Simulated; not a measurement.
# Eu2Zn4, PBE: a self-consistent calculation at fixed positions

Program: an electronic-structure code (development build), plane waves with its own PAW datasets. The cell is a known structure type with other elements put in, then strained and with its atoms displaced. It was generated, and needn't be a real material.

## Input

Lengths are in Å, energies in eV and positions fractional. Keys for the starting density, mixing and convergence are left out.

```yaml
crystal:
  lattice:
    - [0.034363, 3.951328, 3.868988]
    - [4.12696, -0.07345, 3.9768]
    - [4.072579, 4.00476, -0.019069]
  atoms:
    - { symbol: Eu, position: [0.99283, 0.000177, 0.995204] }
    - { symbol: Eu, position: [0.238641, 0.241975, 0.258575] }
    - { symbol: Zn, position: [0.633409, 0.623719, 0.618256] }
    - { symbol: Zn, position: [0.124, 0.625619, 0.629104] }
    - { symbol: Zn, position: [0.614677, 0.638155, 0.138807] }
    - { symbol: Zn, position: [0.62996, 0.13015, 0.633803] }
kpoints:
  mp_grid: { grid: [4, 4, 4], shift: [0.0, 0.5, 0.5] }
magnetization:
  spin_polarized: true
scf:
  occupations: { method: fermi_dirac }
hamiltonian:
  pseudopotentials: { kind: paw }
  xc: pbe
basis:
  ecutwfc: 420
```

## Result

- Free energy: -30810.8090 eV per cell, -5135.1348 eV per atom (its zero depends on the PAW datasets)
- Energy extrapolated to zero smearing: -30810.6993 eV per cell
- Valence electrons: 82
- k-points at the start of the run: 32
- Spin: collinear
- Total spin moment of the cell: about 14.0 μB

Electrons near each atom are the smooth valence density's integral over a sphere (radii in Å: Eu 1.40, Zn 1.40). The spheres may overlap, only waves up to 11 Å⁻¹ are summed, and the values aren't ionic charges. The spin moments are the program's own, from other spheres that don't overlap.

| Atom | Electrons | Spin moment, μB |
|---|---|---|
| Eu 1 | 14.81 | 6.75 |
| Eu 2 | 14.81 | 6.74 |
| Zn 3 | 11.15 | 0.00 |
| Zn 4 | 11.15 | -0.01 |
| Zn 5 | 11.14 | 0.00 |
| Zn 6 | 11.14 | 0.01 |

Long-wave Fourier components of the smooth valence density, as its integral over the cell times exp(-iG·r), in electrons:

| h k l | d, Å | Re | Im |
|---|---|---|---|
| 0 1 0 | 4.720 | -0.40 | 1.74 |
| 0 0 1 | 4.636 | -2.52 | 1.53 |
| 1 1 1 | 4.604 | -4.05 | 1.32 |
| 1 0 0 | 4.551 | -0.36 | 2.26 |
| 0 1 1 | 4.082 | 2.70 | 0.23 |
| 1 0 1 | 4.013 | -0.58 | 0.73 |
| 1 1 0 | 3.930 | 0.06 | -0.93 |
| 1 -1 0 | 2.868 | 18.4 | 1.24 |
| 1 2 1 | 2.863 | 18.4 | 1.21 |
| 1 1 2 | 2.855 | 18.4 | 0.50 |
| 0 1 -1 | 2.854 | 18.4 | 0.35 |
| 1 0 -1 | 2.800 | 18.1 | -0.80 |
| 2 1 1 | 2.764 | 17.7 | 1.38 |
| 0 2 1 | 2.475 | 17.5 | 19.7 |

This state isn't known to be the ground state.
